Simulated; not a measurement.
# Cl6K2Fe, PBE: a self-consistent calculation at fixed positions

Program: an electronic-structure code (development build), plane waves with its own PAW datasets. The cell is a known structure type with other elements put in, then strained and with its atoms displaced. It was generated, and needn't be a real material.

## Input

Lengths are in Å, energies in eV and positions fractional. Keys for the starting density, mixing and convergence are left out.

```yaml
crystal:
  lattice:
    - [0.180168, 4.9398, 4.81469]
    - [5.193469, -0.053764, 5.048623]
    - [4.914785, 4.895049, 0.22492]
  atoms:
    - { symbol: Cl, position: [0.761756, 0.237902, 0.238069] }
    - { symbol: Cl, position: [0.231656, 0.765632, 0.235841] }
    - { symbol: Cl, position: [0.239942, 0.768421, 0.760381] }
    - { symbol: Cl, position: [0.757736, 0.237694, 0.768891] }
    - { symbol: Cl, position: [0.243752, 0.234564, 0.761226] }
    - { symbol: Cl, position: [0.760574, 0.76965, 0.237488] }
    - { symbol: K, position: [0.24516, 0.24985, 0.252071] }
    - { symbol: K, position: [0.751029, 0.753046, 0.746794] }
    - { symbol: Fe, position: [0.994412, 0.99501, 0.006476] }
kpoints:
  mp_grid: { grid: [3, 3, 4], shift: [0.0, 0.0, 0.5] }
magnetization:
  spin_polarized: false
scf:
  occupations: { method: fermi_dirac }
  lower_state_search: "off"
hamiltonian:
  pseudopotentials: { kind: paw }
  xc: pbe
basis:
  ecutwfc: 420
```

## Result

- Free energy: -14043.4756 eV per cell, -1560.3862 eV per atom (its zero depends on the PAW datasets)
- Energy extrapolated to zero smearing: -14043.2925 eV per cell
- Valence electrons: 76
- k-points at the start of the run: 18
- Spin: not polarised

Electrons near each atom are the smooth valence density's integral over a sphere (radii in Å: Cl 1.28, K 1.40, Fe 1.40). The spheres may overlap, only waves up to 11 Å⁻¹ are summed, and the values aren't ionic charges.

| Atom | Electrons |
|---|---|
| Cl 1 | 6.15 |
| Cl 2 | 6.17 |
| Cl 3 | 6.16 |
| Cl 4 | 6.16 |
| Cl 5 | 6.15 |
| Cl 6 | 6.19 |
| K 7 | 7.79 |
| K 8 | 7.79 |
| Fe 9 | 15.71 |

Long-wave Fourier components of the smooth valence density, as its integral over the cell times exp(-iG·r), in electrons:

| h k l | d, Å | Re | Im |
|---|---|---|---|
| 0 1 0 | 5.883 | 17.9 | 0.36 |
| 1 1 1 | 5.800 | 17.4 | 0.30 |
| 1 0 0 | 5.517 | 16.7 | 0.49 |
| 0 0 1 | 5.452 | 16.7 | -0.55 |
| 0 1 1 | 4.947 | 11.0 | -0.27 |
| 1 0 1 | 4.944 | 11.0 | -0.60 |
| 1 1 0 | 4.803 | 10.9 | 1.14 |
| 1 2 1 | 3.620 | 15.5 | 1.32 |
| 1 -1 0 | 3.532 | 15.2 | -0.21 |
| 1 1 2 | 3.463 | 15.2 | -0.04 |
| 0 1 -1 | 3.446 | 15.2 | 0.64 |
| 2 1 1 | 3.444 | 15.1 | 0.70 |
| 1 0 -1 | 3.295 | 14.8 | 1.60 |
| 0 2 1 | 3.073 | 11.1 | 0.28 |

This state isn't known to be the ground state.
